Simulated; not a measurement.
# Zn4P6Ca4Rh2, a composed functional: a self-consistent calculation at fixed positions

Program: an electronic-structure code (development build), plane waves with its own PAW datasets. The cell is a known structure type with other elements put in, then strained and with its atoms displaced. It was generated, and needn't be a real material.

## Input

Lengths are in Å, energies in eV and positions fractional. Keys for the starting density, mixing and convergence are left out.

```yaml
crystal:
  lattice:
    - [2.136623, 3.5868, 0.007107]
    - [-2.022166, 3.520718, 0.011247]
    - [-0.021952, 0.056195, 21.854132]
  atoms:
    - { symbol: Zn, position: [0.327952, 0.373827, 0.532649] }
    - { symbol: Zn, position: [0.691329, 0.615377, 0.045584] }
    - { symbol: Zn, position: [0.360842, 0.359644, 0.958201] }
    - { symbol: Zn, position: [0.642375, 0.661482, 0.464433] }
    - { symbol: P, position: [0.384315, 0.309588, 0.751643] }
    - { symbol: P, position: [0.545404, 0.76519, 0.244415] }
    - { symbol: Ca, position: [0.965166, 0.086049, 0.671502] }
    - { symbol: Ca, position: [0.00372, 0.013518, 0.155904] }
    - { symbol: Ca, position: [0.084589, 0.991727, 0.846745] }
    - { symbol: Ca, position: [0.030824, 0.926349, 0.334501] }
    - { symbol: P, position: [0.231532, 0.265662, 0.082083] }
    - { symbol: P, position: [0.720734, 0.656025, 0.557901] }
    - { symbol: P, position: [0.367019, 0.287029, 0.416849] }
    - { symbol: P, position: [0.62972, 0.748104, 0.922158] }
    - { symbol: Rh, position: [0.229462, 0.426962, 0.251329] }
    - { symbol: Rh, position: [0.57658, 0.766888, 0.749027] }
kpoints:
  mp_grid: { grid: [5, 5, 1], shift: [0.5, 0.5, 0.0] }
magnetization:
  spin_polarized: false
scf:
  occupations: { method: fermi_dirac }
  lower_state_search: "off"
hamiltonian:
  pseudopotentials: { kind: paw }
  xc: { exchange: r2scan, correlation: pbesol }
basis:
  ecutwfc: 500
```

## Result

- Free energy: -38048.2841 eV per cell, -2378.0178 eV per atom (its zero depends on the PAW datasets)
- Energy extrapolated to zero smearing: -38048.1795 eV per cell
- Valence electrons: 152
- k-points at the start of the run: 13
- Spin: not polarised

Electrons near each atom are the smooth valence density's integral over a sphere (radii in Å: Zn 1.40, P 1.39, Ca 1.40, Rh 1.40). The spheres may overlap, only waves up to 11 Å⁻¹ are summed, and the values aren't ionic charges.

| Atom | Electrons |
|---|---|
| Zn 1 | 11.37 |
| Zn 2 | 11.33 |
| Zn 3 | 11.22 |
| Zn 4 | 11.59 |
| P 5 | 5.57 |
| P 6 | 4.86 |
| Ca 7 | 8.47 |
| Ca 8 | 8.65 |
| Ca 9 | 8.51 |
| Ca 10 | 8.56 |
| P 11 | 4.81 |
| P 12 | 4.86 |
| P 13 | 4.55 |
| P 14 | 4.64 |
| Rh 15 | 16.48 |
| Rh 16 | 16.84 |

Long-wave Fourier components of the smooth valence density, as its integral over the cell times exp(-iG·r), in electrons:

| h k l | d, Å | Re | Im |
|---|---|---|---|
| 0 0 1 | 21.854 | 0.83 | -1.23 |
| 0 0 2 | 10.927 | -6.96 | 1.06 |
| 0 0 3 | 7.285 | -3.67 | -2.20 |
| 0 0 4 | 5.463 | 36.5 | 0.94 |
| 0 0 5 | 4.371 | -13.3 | 2.04 |
| 0 0 6 | 3.642 | -10.8 | -3.69 |
| 1 0 0 | 3.639 | -12.1 | -10.4 |
| 1 0 1 | 3.590 | -9.61 | -14.2 |
| 1 0 -1 | 3.589 | 14.0 | 12.3 |
| 1 1 0 | 3.552 | -9.35 | -4.99 |
| 0 1 0 | 3.539 | -12.5 | 6.20 |
| 1 1 1 | 3.509 | 15.7 | -3.03 |
| 1 1 -1 | 3.503 | -13.8 | -3.93 |
| 0 1 1 | 3.496 | -3.78 | 9.08 |

This state isn't known to be the ground state.
